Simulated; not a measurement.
# KScS2, PBE: a self-consistent calculation at fixed positions

Program: an electronic-structure code (development build), plane waves with its own PAW datasets. The cell is strained, with displaced atoms. It was generated, and needn't be a real material.

## Input

Lengths are in Å, energies in eV and positions fractional. Keys for the starting density, mixing and convergence are left out.

```yaml
crystal:
  lattice:
    - [3.765058, -0.036766, 0.108912]
    - [-1.914369, 3.363228, -0.119635]
    - [0.228146, -2.372883, 6.982482]
  atoms:
    - { symbol: K, position: [0.045213, 0.031046, 0.994382] }
    - { symbol: Sc, position: [0.536684, 0.942525, 0.450823] }
    - { symbol: S, position: [0.28544, 0.464619, 0.666149] }
    - { symbol: S, position: [0.779142, 0.457256, 0.307803] }
kpoints:
  mp_grid: { grid: [6, 6, 3], shift: [0.5, 0.5, 0.5] }
magnetization:
  spin_polarized: false
scf:
  occupations: { method: fermi_dirac }
  lower_state_search: "off"
hamiltonian:
  pseudopotentials: { kind: paw }
  xc: pbe
basis:
  ecutwfc: 420
```

## Result

- Free energy: -5483.8637 eV per cell, -1370.9659 eV per atom (its zero depends on the PAW datasets)
- Energy extrapolated to zero smearing: -5483.8637 eV per cell
- Valence electrons: 32
- k-points at the start of the run: 54
- Spin: not polarised

Electrons near each atom are the smooth valence density's integral over a sphere (radii in Å: K 1.40, Sc 1.40, S 1.32). The spheres may overlap, only waves up to 11 Å⁻¹ are summed, and the values aren't ionic charges.

| Atom | Electrons |
|---|---|
| K 1 | 7.90 |
| Sc 2 | 9.76 |
| S 3 | 5.37 |
| S 4 | 5.60 |

Long-wave Fourier components of the smooth valence density, as its integral over the cell times exp(-iG·r), in electrons:

| h k l | d, Å | Re | Im |
|---|---|---|---|
| 0 0 1 | 6.926 | -5.90 | -2.92 |
| 0 0 2 | 3.463 | 7.15 | 3.77 |
| 0 1 -1 | 3.321 | 1.44 | -1.17 |
| 1 0 0 | 3.229 | -1.41 | 0.06 |
| 1 -1 0 | 3.226 | -0.20 | 3.22 |
| 1 -1 1 | 3.213 | 6.64 | -0.19 |
| 0 1 0 | 3.146 | 5.62 | -0.17 |
| 1 0 -1 | 3.077 | 5.60 | -3.53 |
| 0 1 -2 | 2.862 | 13.6 | -2.51 |
| 1 0 1 | 2.796 | 14.8 | -1.24 |
| 1 -1 -1 | 2.702 | 11.5 | -7.08 |
| 1 -1 2 | 2.679 | 2.03 | -1.14 |
| 0 1 1 | 2.556 | 1.42 | -3.53 |
| 1 0 -2 | 2.523 | 3.12 | 1.50 |

This state isn't known to be the ground state.
